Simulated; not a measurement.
# OsCaBa2O6, r2SCAN: a self-consistent calculation at fixed positions

Program: an electronic-structure code (development build), plane waves with its own PAW datasets. The cell is a known structure type with other elements put in, at an estimated volume. It was generated, and needn't be a real material.

## Input

Lengths are in Å, energies in eV and positions fractional. Keys for the starting density, mixing and convergence are left out.

```yaml
crystal:
  lattice:
    - [0.0, 4.24010773, 4.24010773]
    - [4.24010773, 0.0, 4.24010773]
    - [4.24010773, 4.24010773, 0.0]
  atoms:
    - { symbol: Os, position: [0.0, 0.0, 0.0], spin: 2.0 }
    - { symbol: Ca, position: [0.5, 0.5, 0.5] }
    - { symbol: Ba, position: [0.25, 0.25, 0.25] }
    - { symbol: Ba, position: [0.75, 0.75, 0.75] }
    - { symbol: O, position: [0.768861093, 0.231138907, 0.231138907] }
    - { symbol: O, position: [0.231138907, 0.768861093, 0.768861093] }
    - { symbol: O, position: [0.231138907, 0.768861093, 0.231138907] }
    - { symbol: O, position: [0.768861093, 0.231138907, 0.768861093] }
    - { symbol: O, position: [0.231138907, 0.231138907, 0.768861093] }
    - { symbol: O, position: [0.768861093, 0.768861093, 0.231138907] }
kpoints:
  mp_grid: { grid: [4, 4, 4], shift: [0.0, 0.0, 0.0] }
magnetization:
  spin_polarized: true
scf:
  occupations: { method: fermi_dirac, width: 0.0779 }
hamiltonian:
  pseudopotentials: { kind: paw }
  xc: r2scan
basis:
  ecutwfc: 500
```

## Result

- Free energy: -28569.3326 eV per cell, -2856.9333 eV per atom (its zero depends on the PAW datasets)
- Energy extrapolated to zero smearing: -28569.2887 eV per cell
- Valence electrons: 82
- k-points at the start of the run: 8
- Spin: collinear
- Total spin moment of the cell: about 2.0 μB

Electrons near each atom are the smooth valence density's integral over a sphere (radii in Å: Os 1.40, Ca 1.40, Ba 1.40, O 0.95). The spheres may overlap, only waves up to 11 Å⁻¹ are summed, and the values aren't ionic charges. The spin moments are the program's own, from other spheres that don't overlap.

| Atom | Electrons | Spin moment, μB |
|---|---|---|
| Os 1 | 15.43 | 0.94 |
| Ca 2 | 8.75 | 0.01 |
| Ba 3 | 7.32 | 0.01 |
| Ba 4 | 7.32 | 0.01 |
| O 5 | 5.70 | 0.07 |
| O 6 | 5.70 | 0.07 |
| O 7 | 5.70 | 0.07 |
| O 8 | 5.70 | 0.07 |
| O 9 | 5.70 | 0.07 |
| O 10 | 5.70 | 0.07 |

Long-wave Fourier components of the smooth valence density, as its integral over the cell times exp(-iG·r), in electrons:

| h k l | d, Å | Re | Im |
|---|---|---|---|
| 0 0 1 | 4.896 | 8.56 | 0.00 |
| 0 1 0 | 4.896 | 8.56 | 0.00 |
| 1 0 0 | 4.896 | 8.56 | 0.00 |
| 1 1 1 | 4.896 | 8.56 | 0.00 |
| 0 1 1 | 4.240 | 18.5 | 0.00 |
| 1 0 1 | 4.240 | 18.5 | 0.00 |
| 1 1 0 | 4.240 | 18.5 | 0.00 |
| 0 1 -1 | 2.998 | 12.6 | 0.00 |
| 1 0 -1 | 2.998 | 12.6 | 0.00 |
| 1 1 2 | 2.998 | 12.6 | 0.00 |
| 1 2 1 | 2.998 | 12.6 | 0.00 |
| 1 -1 0 | 2.998 | 12.6 | 0.00 |
| 2 1 1 | 2.998 | 12.6 | 0.00 |
| 0 1 2 | 2.557 | 1.57 | 0.00 |

This state isn't known to be the ground state.
